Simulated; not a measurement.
# CoI2, PBE: a self-consistent calculation at fixed positions

Program: an electronic-structure code (development build), plane waves with its own PAW datasets. The cell is disordered. It was generated, and needn't be a real material.

## Input

Lengths are in Å, energies in eV and positions fractional. Keys for the starting density, mixing and convergence are left out.

```yaml
crystal:
  lattice:
    - [3.753937, 0.456977, 0.295565]
    - [-0.013796, 6.226582, 1.281996]
    - [-0.95292, -0.107992, 4.015606]
  atoms:
    - { symbol: Co, position: [0.419289, 0.422106, 0.089751] }
    - { symbol: I, position: [0.8985, 0.701445, 0.447358] }
    - { symbol: I, position: [0.961942, 0.08927, 0.843762] }
kpoints:
  mp_grid: { grid: [5, 3, 5], shift: [0.0, 0.0, 0.0] }
magnetization:
  spin_polarized: false
scf:
  occupations: { method: fermi_dirac }
  lower_state_search: "off"
hamiltonian:
  pseudopotentials: { kind: paw }
  xc: pbe
basis:
  ecutwfc: 420
```

## Result

- Free energy: -20149.0016 eV per cell, -6716.3339 eV per atom (its zero depends on the PAW datasets)
- Energy extrapolated to zero smearing: -20148.8541 eV per cell
- Valence electrons: 51
- k-points at the start of the run: 38
- Spin: not polarised

Electrons near each atom are the smooth valence density's integral over a sphere (radii in Å: Co 1.39, I 1.40). The spheres may overlap, only waves up to 11 Å⁻¹ are summed, and the values aren't ionic charges.

| Atom | Electrons |
|---|---|
| Co 1 | 15.77 |
| I 2 | 14.98 |
| I 3 | 15.01 |

Long-wave Fourier components of the smooth valence density, as the integral over the cell of the density times exp(-iG·r), in electrons:

| h k l | d, Å | Re | Im |
|---|---|---|---|
| 0 1 0 | 6.180 | -5.71 | -1.15 |
| 0 0 1 | 3.999 | 7.08 | -1.25 |
| 0 1 1 | 3.704 | 4.16 | -3.67 |
| 1 0 0 | 3.697 | 8.95 | 3.14 |
| 1 1 0 | 3.428 | 8.78 | 14.2 |
| 0 1 -1 | 3.093 | -6.28 | -31.7 |
| 0 2 0 | 3.090 | 3.12 | -4.77 |
| 1 0 -1 | 3.002 | -8.18 | -20.8 |
| 1 -1 0 | 2.967 | 22.6 | -2.02 |
| 1 -1 -1 | 2.716 | 19.0 | 14.0 |
| 0 2 1 | 2.716 | 25.4 | 10.9 |
| 1 1 -1 | 2.684 | 7.75 | -4.35 |
| 1 2 0 | 2.587 | 1.80 | -26.6 |
| 1 1 1 | 2.528 | 25.2 | 7.52 |

This state isn't known to be the ground state. Spin polarisation was switched off, and a magnetic state may lie much lower.
